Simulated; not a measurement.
# CuZr2Sb3, a composed functional: a self-consistent calculation at fixed positions

Program: an electronic-structure code (development build), plane waves with its own PAW datasets. The cell is strained, with displaced atoms. It was generated, and needn't be a real material.

## Input

Lengths are in Å, energies in eV and positions fractional. Keys for the starting density, mixing and convergence are left out.

```yaml
crystal:
  lattice:
    - [3.851699, 0.000646, -0.003042]
    - [0.000646, 3.825147, 0.016222]
    - [-0.006714, 0.035804, 8.432774]
  atoms:
    - { symbol: Cu, position: [0.049853, 0.975826, 0.997382], spin: 1.0 }
    - { symbol: Zr, position: [0.955232, 0.484259, 0.755384] }
    - { symbol: Zr, position: [0.515448, 0.971692, 0.265479] }
    - { symbol: Sb, position: [0.513418, 0.503833, 0.008953] }
    - { symbol: Sb, position: [0.994038, 0.473941, 0.384782] }
    - { symbol: Sb, position: [0.532206, 0.990718, 0.610955] }
kpoints:
  mp_grid: { grid: [3, 3, 1], shift: [0, 0, 0] }
magnetization:
  spin_polarized: true
scf:
  occupations: { method: gaussian, width: 0.0692 }
hamiltonian:
  pseudopotentials: { kind: paw }
  xc:
    exchange: pbe
    correlation: pbe
    exx: { coeff: 0.112, omega: 0.242 }
basis:
  ecutwfc: 420
```

## Result

The hybrid ran on the mesh above. Its free energy and density were then corrected to a 5×5×2 mesh, by adding the change that a PBE run showed between the two meshes.

- Free energy: -34455.7603 eV per cell, -5742.6267 eV per atom (its zero depends on the PAW datasets)
- Valence electrons: 88
- k-points at the start of the run: 5
- Spin: collinear
- Total spin moment of the cell: about -0.2 μB

Electrons near each atom are the smooth valence density's integral over a sphere (radii in Å: Cu 1.40, Zr 1.40, Sb 1.40). The spheres may overlap, only waves up to 11 Å⁻¹ are summed, and the values aren't ionic charges. The spin moments are the program's own, from other spheres that don't overlap.

| Atom | Electrons | Spin moment, μB |
|---|---|---|
| Cu 1 | 18.67 | -0.04 |
| Zr 2 | 10.10 | -0.02 |
| Zr 3 | 10.15 | -0.05 |
| Sb 4 | 13.41 | -0.03 |
| Sb 5 | 13.30 | 0.00 |
| Sb 6 | 13.30 | 0.00 |

Long-wave Fourier components of the smooth valence density, as its integral over the cell times exp(-iG·r), in electrons:

| h k l | d, Å | Re | Im |
|---|---|---|---|
| 0 0 1 | 8.432 | 10.4 | -0.71 |
| 0 0 2 | 4.216 | 14.8 | 1.53 |
| 1 0 0 | 3.852 | 4.51 | 1.36 |
| 0 1 0 | 3.825 | 5.23 | 2.17 |
| 1 0 -1 | 3.506 | 7.96 | -7.20 |
| 1 0 1 | 3.501 | 3.53 | -4.35 |
| 0 1 1 | 3.495 | 4.61 | 3.31 |
| 0 1 -1 | 3.472 | 3.77 | 3.11 |
| 1 0 -2 | 2.846 | 3.43 | -22.8 |
| 0 1 2 | 2.845 | 7.91 | -12.7 |
| 1 0 2 | 2.841 | 6.19 | 11.9 |
| 0 1 -2 | 2.821 | 4.60 | 16.3 |
| 0 0 3 | 2.811 | 32.4 | -0.57 |
| 1 1 0 | 2.715 | -4.15 | -5.95 |

This state isn't known to be the ground state.
